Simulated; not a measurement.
# Br4Bi2Ag2, r2SCAN: a self-consistent calculation at fixed positions

Program: an electronic-structure code (development build), plane waves with its own PAW datasets. The cell is a known structure type with other elements put in, at an estimated volume, with no exact symmetry. It was generated, and needn't be a real material.

## Input

Lengths are in Å, energies in eV and positions fractional. Keys for the starting density, mixing and convergence are left out.

```yaml
crystal:
  lattice:
    - [-3.92414174, 3.92478612, 3.60417104]
    - [3.92393558, -3.92494647, 3.60412025]
    - [3.92381706, 3.92462179, -3.60434533]
  atoms:
    - { symbol: Br, position: [0.680552, 0.181126, 0.856894] }
    - { symbol: Br, position: [0.18152, 0.314797, 0.508866] }
    - { symbol: Br, position: [0.316782, 0.819043, 0.138385] }
    - { symbol: Br, position: [0.804291, 0.680547, 0.503307] }
    - { symbol: Bi, position: [0.253109, 0.252457, 0.005662] }
    - { symbol: Bi, position: [0.762499, 0.756353, 0.98955] }
    - { symbol: Ag, position: [0.249456, 0.745663, 0.502102] }
    - { symbol: Ag, position: [0.753745, 0.252788, 0.505785] }
kpoints:
  mp_grid: { grid: [4, 4, 3], shift: [0.0, 0.0, 0.5] }
magnetization:
  spin_polarized: false
scf:
  occupations: { method: fermi_dirac }
  lower_state_search: "off"
hamiltonian:
  pseudopotentials: { kind: paw }
  xc: r2scan
basis:
  ecutwfc: 500
```

## Result

- Free energy: -51202.5045 eV per cell, -6400.3131 eV per atom (its zero depends on the PAW datasets)
- Energy extrapolated to zero smearing: -51202.4471 eV per cell
- Valence electrons: 96
- k-points at the start of the run: 26
- Spin: not polarised

Electrons near each atom are the smooth valence density's integral over a sphere (radii in Å: Br 1.40, Bi 1.40, Ag 1.40). The spheres may overlap, only waves up to 11 Å⁻¹ are summed, and the values aren't ionic charges.

| Atom | Electrons |
|---|---|
| Br 1 | 6.08 |
| Br 2 | 6.07 |
| Br 3 | 6.07 |
| Br 4 | 6.06 |
| Bi 5 | 12.59 |
| Bi 6 | 12.59 |
| Ag 7 | 17.92 |
| Ag 8 | 17.96 |

Long-wave Fourier components of the smooth valence density, as its integral over the cell times exp(-iG·r), in electrons:

| h k l | d, Å | Re | Im |
|---|---|---|---|
| 1 -1 0 | 5.550 | -12.6 | 0.12 |
| 0 0 1 | 5.550 | -13.2 | 1.70 |
| 0 1 -1 | 5.309 | 1.38 | 0.24 |
| 1 0 0 | 5.309 | 0.73 | 0.10 |
| 1 0 -1 | 5.309 | 2.35 | -0.49 |
| 0 1 0 | 5.309 | -0.33 | -0.09 |
| 1 -1 1 | 3.925 | 38.2 | -1.38 |
| 1 -1 -1 | 3.924 | 38.4 | -0.78 |
| 1 1 -1 | 3.604 | -31.4 | 1.82 |
| 1 -2 1 | 3.156 | 8.76 | -0.01 |
| 2 -1 0 | 3.156 | 9.00 | 0.43 |
| 0 1 -2 | 3.156 | -6.47 | -0.15 |
| 1 0 1 | 3.156 | -9.24 | -0.13 |
| 2 -1 -1 | 3.156 | -7.12 | -0.78 |

This state isn't known to be the ground state.
